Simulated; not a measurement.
# LaB2Co2, RPBE: a self-consistent calculation at fixed positions

Program: an electronic-structure code (development build), plane waves with its own PAW datasets. The cell is a known structure type with other elements put in, then strained and with its atoms displaced. It was generated, and needn't be a real material.

## Input

Lengths are in Å, energies in eV and positions fractional. Keys for the starting density, mixing and convergence are left out.

```yaml
crystal:
  lattice:
    - [0.025389, 3.642409, 0.008529]
    - [3.673799, 0.025389, -0.000994]
    - [1.850841, 1.823201, -4.545117]
  atoms:
    - { symbol: La, position: [0.998644, 0.006598, 0.001529] }
    - { symbol: B, position: [0.422856, 0.372701, 0.232085] }
    - { symbol: B, position: [0.631511, 0.635607, 0.757049] }
    - { symbol: Co, position: [0.763607, 0.273286, 0.487553] }
    - { symbol: Co, position: [0.222006, 0.770787, 0.506886] }
kpoints:
  mp_grid: { grid: [5, 5, 4], shift: [0.5, 0.0, 0.5] }
magnetization:
  spin_polarized: false
scf:
  occupations: { method: fermi_dirac, width: 0.0154 }
  lower_state_search: "off"
hamiltonian:
  pseudopotentials: { kind: paw }
  xc: rpbe
basis:
  ecutwfc: 420
```

## Result

- Free energy: -16836.6131 eV per cell, -3367.3226 eV per atom (its zero depends on the PAW datasets)
- Energy extrapolated to zero smearing: -16836.6110 eV per cell
- Valence electrons: 51
- k-points at the start of the run: 50
- Spin: not polarised

Electrons near each atom are the smooth valence density's integral over a sphere (radii in Å: La 1.40, B 1.15, Co 1.39). The spheres may overlap, only waves up to 11 Å⁻¹ are summed, and the values aren't ionic charges.

| Atom | Electrons |
|---|---|
| La 1 | 8.47 |
| B 2 | 2.82 |
| B 3 | 2.82 |
| Co 4 | 17.12 |
| Co 5 | 17.13 |

Long-wave Fourier components of the smooth valence density, as its integral over the cell times exp(-iG·r), in electrons:

| h k l | d, Å | Re | Im |
|---|---|---|---|
| 0 0 1 | 4.549 | -22.3 | -0.57 |
| 0 1 1 | 3.407 | 0.94 | -0.11 |
| 0 1 0 | 3.406 | 2.52 | -0.12 |
| 1 0 0 | 3.387 | 5.86 | 0.66 |
| 1 0 1 | 3.376 | 0.89 | 0.19 |
| 1 1 1 | 2.604 | -18.0 | 1.26 |
| 1 -1 0 | 2.569 | -17.5 | -4.38 |
| 0 1 2 | 2.339 | 5.69 | -0.35 |
| 0 1 -1 | 2.338 | 4.91 | -0.37 |
| 1 0 -1 | 2.336 | -0.93 | -0.27 |
| 1 0 2 | 2.325 | 3.59 | -0.13 |
| 0 0 2 | 2.274 | 21.6 | 0.59 |
| 1 1 0 | 2.263 | 23.0 | -2.03 |
| 1 1 2 | 2.257 | 23.2 | -1.34 |

This state isn't known to be the ground state.
